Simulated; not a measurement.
# BrMg2, PBE: a self-consistent calculation at fixed positions

Program: an electronic-structure code (development build), plane waves with its own PAW datasets. The cell is a known structure type with other elements put in, then strained and with its atoms displaced. It was generated, and needn't be a real material.

## Input

Lengths are in Å, energies in eV and positions fractional. Keys for the starting density, mixing and convergence are left out.

```yaml
crystal:
  lattice:
    - [-0.027224, 3.455358, 3.451731]
    - [3.425422, -0.014389, 3.438896]
    - [3.418851, 3.435953, -0.007819]
  atoms:
    - { symbol: Br, position: [0.983405, 0.01044, 0.003344] }
    - { symbol: Mg, position: [0.25913, 0.236909, 0.24588] }
    - { symbol: Mg, position: [0.759049, 0.746041, 0.750354] }
kpoints:
  mp_grid: { grid: [5, 5, 5], shift: [0.0, 0.5, 0.0] }
magnetization:
  spin_polarized: false
scf:
  occupations: { method: fermi_dirac }
  lower_state_search: "off"
hamiltonian:
  pseudopotentials: { kind: paw }
  xc: pbe
basis:
  ecutwfc: 420
```

## Result

- Free energy: -6630.2275 eV per cell, -2210.0758 eV per atom (its zero depends on the PAW datasets)
- Energy extrapolated to zero smearing: -6630.1878 eV per cell
- Valence electrons: 27
- k-points at the start of the run: 63
- Spin: not polarised

Electrons near each atom are the smooth valence density's integral over a sphere (radii in Å: Br 1.40, Mg 1.40). The spheres may overlap, only waves up to 11 Å⁻¹ are summed, and the values aren't ionic charges.

| Atom | Electrons |
|---|---|
| Br 1 | 6.05 |
| Mg 2 | 8.78 |
| Mg 3 | 8.77 |

Long-wave Fourier components of the smooth valence density, as its integral over the cell times exp(-iG·r), in electrons:

| h k l | d, Å | Re | Im |
|---|---|---|---|
| 1 0 0 | 4.002 | 4.12 | 0.43 |
| 0 1 0 | 3.982 | 4.61 | -0.25 |
| 0 0 1 | 3.972 | 4.35 | -0.08 |
| 1 1 1 | 3.960 | 3.44 | 0.07 |
| 1 0 1 | 3.453 | -11.4 | 0.97 |
| 1 1 0 | 3.449 | -11.4 | 0.19 |
| 0 1 1 | 3.436 | -11.3 | -1.28 |
| 1 -1 0 | 2.447 | 14.5 | -1.11 |
| 2 1 1 | 2.442 | 14.6 | -0.41 |
| 1 0 -1 | 2.441 | 14.5 | -0.66 |
| 0 1 -1 | 2.438 | 14.6 | 0.45 |
| 1 2 1 | 2.427 | 14.4 | 0.70 |
| 1 1 2 | 2.424 | 14.5 | 0.25 |
| 2 0 1 | 2.088 | 0.74 | 0.19 |

This state isn't known to be the ground state.
